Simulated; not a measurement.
# TeCe2O2, a composed functional: a self-consistent calculation at fixed positions

Program: an electronic-structure code (development build), plane waves with its own PAW datasets. The cell is strained, with displaced atoms. It was generated, and needn't be a real material.

## Input

Lengths are in Å, energies in eV and positions fractional. Keys for the starting density, mixing and convergence are left out.

```yaml
crystal:
  lattice:
    - [0.003427, 4.186821, -0.027075]
    - [4.086799, 0.003427, -0.082742]
    - [2.176341, 2.138064, -6.458406]
  atoms:
    - { symbol: Te, position: [0.97741, 0.008262, 0.004561] }
    - { symbol: Ce, position: [0.347383, 0.347699, 0.319647], spin: 1.0 }
    - { symbol: Ce, position: [0.658312, 0.635696, 0.678428], spin: 1.0 }
    - { symbol: O, position: [0.234595, 0.752921, 0.502852] }
    - { symbol: O, position: [0.750865, 0.255618, 0.491364] }
kpoints:
  mp_grid: { grid: [3, 3, 2], shift: [0, 0, 0] }
magnetization:
  spin_polarized: true
scf:
  occupations: { method: fermi_dirac }
hamiltonian:
  pseudopotentials: { kind: paw }
  xc:
    exchange: pbe
    correlation: pbe
    exx: { coeff: 0.172, omega: 0.279 }
basis:
  ecutwfc: 420
```

## Result

- Free energy: -21283.2552 eV per cell, -4256.6510 eV per atom (its zero depends on the PAW datasets)
- Energy extrapolated to zero smearing: -21283.2552 eV per cell
- Valence electrons: 52
- k-points at the start of the run: 10
- Spin: collinear
- Total spin moment of the cell: about 2.0 μB

Electrons near each atom are the smooth valence density's integral over a sphere (radii in Å: Te 1.40, Ce 1.40, O 0.95). The spheres may overlap, only waves up to 11 Å⁻¹ are summed, and the values aren't ionic charges. The spin moments are the program's own, from other spheres that don't overlap.

| Atom | Electrons | Spin moment, μB |
|---|---|---|
| Te 1 | 14.22 | -0.01 |
| Ce 2 | 9.34 | 0.92 |
| Ce 3 | 9.33 | 0.92 |
| O 4 | 5.74 | -0.01 |
| O 5 | 5.74 | -0.02 |

Long-wave Fourier components of the smooth valence density, as the integral over the cell of the density times exp(-iG·r), in electrons:

| h k l | d, Å | Re | Im |
|---|---|---|---|
| 0 0 1 | 6.399 | -5.43 | -0.67 |
| 1 0 1 | 3.995 | 4.70 | 1.41 |
| 1 0 0 | 3.964 | 4.67 | 1.81 |
| 0 1 1 | 3.938 | 5.45 | -1.28 |
| 0 1 0 | 3.846 | 3.40 | -1.02 |
| 0 0 2 | 3.200 | 13.0 | -0.30 |
| 0 1 2 | 3.012 | 19.3 | -0.43 |
| 1 0 2 | 3.008 | 18.5 | 0.74 |
| 1 0 -1 | 2.969 | 17.4 | 1.35 |
| 1 1 1 | 2.925 | 8.92 | 0.58 |
| 1 -1 0 | 2.922 | 8.81 | 0.48 |
| 0 1 -1 | 2.892 | 18.0 | 0.14 |
| 1 1 2 | 2.700 | 12.8 | 0.55 |
| 1 -1 -1 | 2.678 | 12.9 | 2.61 |

This state isn't known to be the ground state. A hybrid can settle in a wrong state on a partly filled d or f shell, so these values are doubtful.
